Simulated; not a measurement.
# Si2Cu4Mg2Se7, PBE: a self-consistent calculation at fixed positions

Program: an electronic-structure code (development build), plane waves with its own PAW datasets. The cell is a crystal's, with a point defect. It was generated, and needn't be a real material.

## Input

Lengths are in Å, energies in eV and positions fractional. Keys for the starting density, mixing and convergence are left out.

```yaml
crystal:
  lattice:
    - [8.002906, -0.067564, -0.042157]
    - [-0.057743, 6.989389, 0.003126]
    - [-0.034492, 0.002993, 6.535124]
  atoms:
    - { symbol: Si, position: [0.991915, 0.3082, 0.993144] }
    - { symbol: Si, position: [0.485913, 0.691521, 0.48524] }
    - { symbol: Cu, position: [0.269918, 0.154119, 0.489209] }
    - { symbol: Cu, position: [0.25931, 0.800097, 0.981281] }
    - { symbol: Cu, position: [0.735638, 0.156422, 0.49542] }
    - { symbol: Cu, position: [0.764423, 0.804515, 0.995162] }
    - { symbol: Mg, position: [0.010974, 0.679604, 0.521627] }
    - { symbol: Mg, position: [0.509336, 0.353176, 0.963279] }
    - { symbol: Se, position: [0.230483, 0.146251, 0.13152] }
    - { symbol: Se, position: [0.272869, 0.839211, 0.641491] }
    - { symbol: Se, position: [0.77429, 0.126486, 0.142181] }
    - { symbol: Se, position: [0.72483, 0.828573, 0.635469] }
    - { symbol: Se, position: [0.97848, 0.294306, 0.673882] }
    - { symbol: Se, position: [0.488207, 0.67905, 0.172924] }
    - { symbol: Se, position: [0.977583, 0.638608, 0.114686] }
kpoints:
  mp_grid: { grid: [3, 3, 3], shift: [0.5, 0.5, 0.0] }
magnetization:
  spin_polarized: false
scf:
  occupations: { method: fermi_dirac }
  lower_state_search: "off"
hamiltonian:
  pseudopotentials: { kind: paw }
  xc: pbe
basis:
  ecutwfc: 420
```

## Result

- Free energy: -69906.5298 eV per cell, -4660.4353 eV per atom (its zero depends on the PAW datasets)
- Energy extrapolated to zero smearing: -69906.5177 eV per cell
- Valence electrons: 216
- k-points at the start of the run: 14
- Spin: not polarised

Electrons near each atom are the smooth valence density's integral over a sphere (radii in Å: Si 1.40, Cu 1.40, Mg 1.40, Se 1.40). The spheres may overlap, only waves up to 11 Å⁻¹ are summed, and the values aren't ionic charges.

| Atom | Electrons |
|---|---|
| Si 1 | 3.66 |
| Si 2 | 3.75 |
| Cu 3 | 18.31 |
| Cu 4 | 18.57 |
| Cu 5 | 18.42 |
| Cu 6 | 18.68 |
| Mg 7 | 8.88 |
| Mg 8 | 8.66 |
| Se 9 | 15.07 |
| Se 10 | 15.34 |
| Se 11 | 15.14 |
| Se 12 | 15.20 |
| Se 13 | 15.25 |
| Se 14 | 15.38 |
| Se 15 | 15.18 |

Long-wave Fourier components of the smooth valence density, as its integral over the cell times exp(-iG·r), in electrons:

| h k l | d, Å | Re | Im |
|---|---|---|---|
| 1 0 0 | 8.002 | 11.0 | 2.74 |
| 0 1 0 | 6.989 | 34.3 | 18.8 |
| 0 0 1 | 6.535 | 11.0 | -5.38 |
| 1 -1 0 | 5.308 | -7.83 | 7.85 |
| 1 1 0 | 5.221 | -5.31 | -8.98 |
| 1 0 -1 | 5.088 | -5.01 | -8.52 |
| 1 0 1 | 5.035 | -4.27 | 9.21 |
| 0 1 1 | 4.775 | -21.1 | 35.6 |
| 0 1 -1 | 4.771 | -7.06 | 29.8 |
| 1 -1 -1 | 4.135 | 15.1 | 4.75 |
| 1 -1 1 | 4.105 | 8.47 | -13.7 |
| 1 1 -1 | 4.091 | -0.30 | 6.01 |
| 1 1 1 | 4.066 | 14.5 | 3.54 |
| 2 0 0 | 4.001 | -56.1 | 13.7 |

This state isn't known to be the ground state.
